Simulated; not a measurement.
# H3Hf2, PBE: a self-consistent calculation at fixed positions

Program: an electronic-structure code (development build), plane waves with its own PAW datasets. The cell is a crystal's, with a point defect. It was generated, and needn't be a real material.

## Input

Lengths are in Å, energies in eV and positions fractional. Keys for the starting density, mixing and convergence are left out.

```yaml
crystal:
  lattice:
    - [-3.507541, -0.116485, 4.293279]
    - [1.811739, -1.762536, 2.23932]
    - [1.865162, 1.752899, 2.189027]
  atoms:
    - { symbol: H, position: [0.12463, 0.650802, 0.613167] }
    - { symbol: H, position: [0.597432, 0.169901, 0.082964] }
    - { symbol: H, position: [0.391959, 0.883239, 0.821045] }
    - { symbol: Hf, position: [0.98201, 0.987106, 0.030526] }
    - { symbol: Hf, position: [0.503407, 0.504698, 0.502094] }
kpoints:
  mp_grid: { grid: [4, 6, 6], shift: [0.0, 0.0, 0.0] }
magnetization:
  spin_polarized: false
scf:
  occupations: { method: fermi_dirac }
  lower_state_search: "off"
hamiltonian:
  pseudopotentials: { kind: paw }
  xc: pbe
basis:
  ecutwfc: 420
```

## Result

- Free energy: -31492.0582 eV per cell, -6298.4116 eV per atom (its zero depends on the PAW datasets)
- Energy extrapolated to zero smearing: -31492.0265 eV per cell
- Valence electrons: 55
- k-points at the start of the run: 76
- Spin: not polarised

Electrons near each atom are the smooth valence density's integral over a sphere (radii in Å: H 0.66, Hf 1.40). The spheres may overlap, only waves up to 11 Å⁻¹ are summed, and the values aren't ionic charges.

| Atom | Electrons |
|---|---|
| H 1 | 0.72 |
| H 2 | 0.75 |
| H 3 | 0.72 |
| Hf 4 | 23.87 |
| Hf 5 | 24.06 |

Long-wave Fourier components of the smooth valence density, as its integral over the cell times exp(-iG·r), in electrons:

| h k l | d, Å | Re | Im |
|---|---|---|---|
| 1 0 0 | 5.438 | -0.88 | 2.42 |
| 0 0 1 | 2.990 | -0.06 | -2.38 |
| 0 1 0 | 2.977 | 0.28 | 2.27 |
| 0 1 1 | 2.825 | 32.9 | -3.18 |
| 1 1 0 | 2.775 | 32.6 | 2.91 |
| 1 1 1 | 2.730 | 0.35 | 0.88 |
| 2 0 0 | 2.719 | 32.2 | 2.40 |
| 1 0 1 | 2.696 | 31.8 | -1.31 |
| 1 0 -1 | 2.550 | 28.3 | 4.90 |
| 1 -1 0 | 2.473 | 28.3 | 0.27 |
| 1 -1 -1 | 2.330 | -0.43 | 3.31 |
| 2 1 1 | 2.179 | 25.0 | 0.23 |
| 2 1 0 | 2.159 | -0.70 | 5.25 |
| 2 0 1 | 2.081 | -0.09 | 1.29 |

This state isn't known to be the ground state.
